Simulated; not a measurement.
# Ti7O16, r2SCAN: a self-consistent calculation at fixed positions

Program: an electronic-structure code (development build), plane waves with its own PAW datasets. The cell is a crystal's, with a point defect. It was generated, and needn't be a real material.

## Input

Lengths are in Å, energies in eV and positions fractional. Keys for the starting density, mixing and convergence are left out.

```yaml
crystal:
  lattice:
    - [4.64726218, 4.64726218, 0.0]
    - [-4.64726218, 4.64726218, 0.0]
    - [0.0, 0.0, 5.99496821]
  atoms:
    - { symbol: Ti, position: [0.0, 0.0, 0.5] }
    - { symbol: Ti, position: [0.5, 0.5, 0.0] }
    - { symbol: Ti, position: [0.5, 0.5, 0.5] }
    - { symbol: Ti, position: [0.5, 0.0, 0.25] }
    - { symbol: Ti, position: [0.5, 0.0, 0.75] }
    - { symbol: Ti, position: [0.0, 0.5, 0.25] }
    - { symbol: Ti, position: [0.0, 0.5, 0.75] }
    - { symbol: O, position: [0.307583774, 0.0, 0.0], spin: 0.1667 }
    - { symbol: O, position: [0.304, 0.0, 0.5] }
    - { symbol: O, position: [0.804, 0.5, 0.0] }
    - { symbol: O, position: [0.804, 0.5, 0.5] }
    - { symbol: O, position: [0.692416226, 0.0, 0.0], spin: 0.1667 }
    - { symbol: O, position: [0.696, 0.0, 0.5] }
    - { symbol: O, position: [0.196, 0.5, 0.0] }
    - { symbol: O, position: [0.196, 0.5, 0.5] }
    - { symbol: O, position: [0.5, 0.696, 0.25] }
    - { symbol: O, position: [0.5, 0.696, 0.75] }
    - { symbol: O, position: [0.0, 0.198335966, 0.252979548], spin: 0.1667 }
    - { symbol: O, position: [0.0, 0.198335966, 0.747020452], spin: 0.1667 }
    - { symbol: O, position: [0.5, 0.304, 0.25] }
    - { symbol: O, position: [0.5, 0.304, 0.75] }
    - { symbol: O, position: [0.0, 0.801664034, 0.252979548], spin: 0.1667 }
    - { symbol: O, position: [0.0, 0.801664034, 0.747020452], spin: 0.1667 }
kpoints:
  mp_grid: { grid: [3, 3, 3], shift: [0.0, 0.0, 0.5] }
magnetization:
  spin_polarized: true
scf:
  occupations: { method: fermi_dirac, width: 0.0384 }
hamiltonian:
  pseudopotentials: { kind: paw }
  xc: r2scan
basis:
  ecutwfc: 500
total_charge: -3
```

## Result

- Free energy: -26627.2334 eV per cell, -1157.7058 eV per atom (its zero depends on the PAW datasets)
- Energy extrapolated to zero smearing: -26627.2169 eV per cell
- Valence electrons: 183
- k-points at the start of the run: 8
- Spin: collinear
- Total spin moment of the cell: about 1.0 μB

Electrons near each atom are the smooth valence density's integral over a sphere (radii in Å: Ti 1.40, O 0.95). The spheres may overlap, only waves up to 11 Å⁻¹ are summed, and the values aren't ionic charges. The spin moments are the program's own, from other spheres that don't overlap.

| Atom | Electrons | Spin moment, μB |
|---|---|---|
| Ti 1 | 11.77 | -0.05 |
| Ti 2 | 11.78 | -0.01 |
| Ti 3 | 11.80 | -0.01 |
| Ti 4 | 11.85 | -0.02 |
| Ti 5 | 11.85 | -0.02 |
| Ti 6 | 11.84 | -0.03 |
| Ti 7 | 11.84 | -0.03 |
| O 8 | 5.66 | 0.13 |
| O 9 | 5.82 | 0.02 |
| O 10 | 5.81 | 0.01 |
| O 11 | 5.82 | 0.03 |
| O 12 | 5.66 | 0.13 |
| O 13 | 5.82 | 0.02 |
| O 14 | 5.81 | 0.01 |
| O 15 | 5.82 | 0.03 |
| O 16 | 5.81 | 0.00 |
| O 17 | 5.81 | 0.00 |
| O 18 | 5.66 | 0.19 |
| O 19 | 5.66 | 0.19 |
| O 20 | 5.81 | 0.00 |
| O 21 | 5.81 | 0.00 |
| O 22 | 5.66 | 0.19 |
| O 23 | 5.66 | 0.19 |

Long-wave Fourier components of the smooth valence density, as its integral over the cell times exp(-iG·r), in electrons:

| h k l | d, Å | Re | Im |
|---|---|---|---|
| 0 1 0 | 6.572 | -10.4 | 0.00 |
| 1 0 0 | 6.572 | -10.3 | 0.00 |
| 0 0 1 | 5.995 | -10.4 | 0.00 |
| 1 1 0 | 4.647 | -9.73 | 0.00 |
| 1 -1 0 | 4.647 | -9.73 | 0.00 |
| 0 1 1 | 4.429 | -9.02 | 0.00 |
| 0 1 -1 | 4.429 | -9.02 | 0.00 |
| 1 0 1 | 4.429 | -9.61 | 0.00 |
| 1 0 -1 | 4.429 | -9.61 | 0.00 |
| 1 1 1 | 3.673 | -8.47 | 0.00 |
| 1 1 -1 | 3.673 | -8.47 | 0.00 |
| 1 -1 1 | 3.673 | -8.47 | 0.00 |
| 1 -1 -1 | 3.673 | -8.47 | 0.00 |
| 0 2 0 | 3.286 | 61.1 | 0.00 |

This state isn't known to be the ground state.
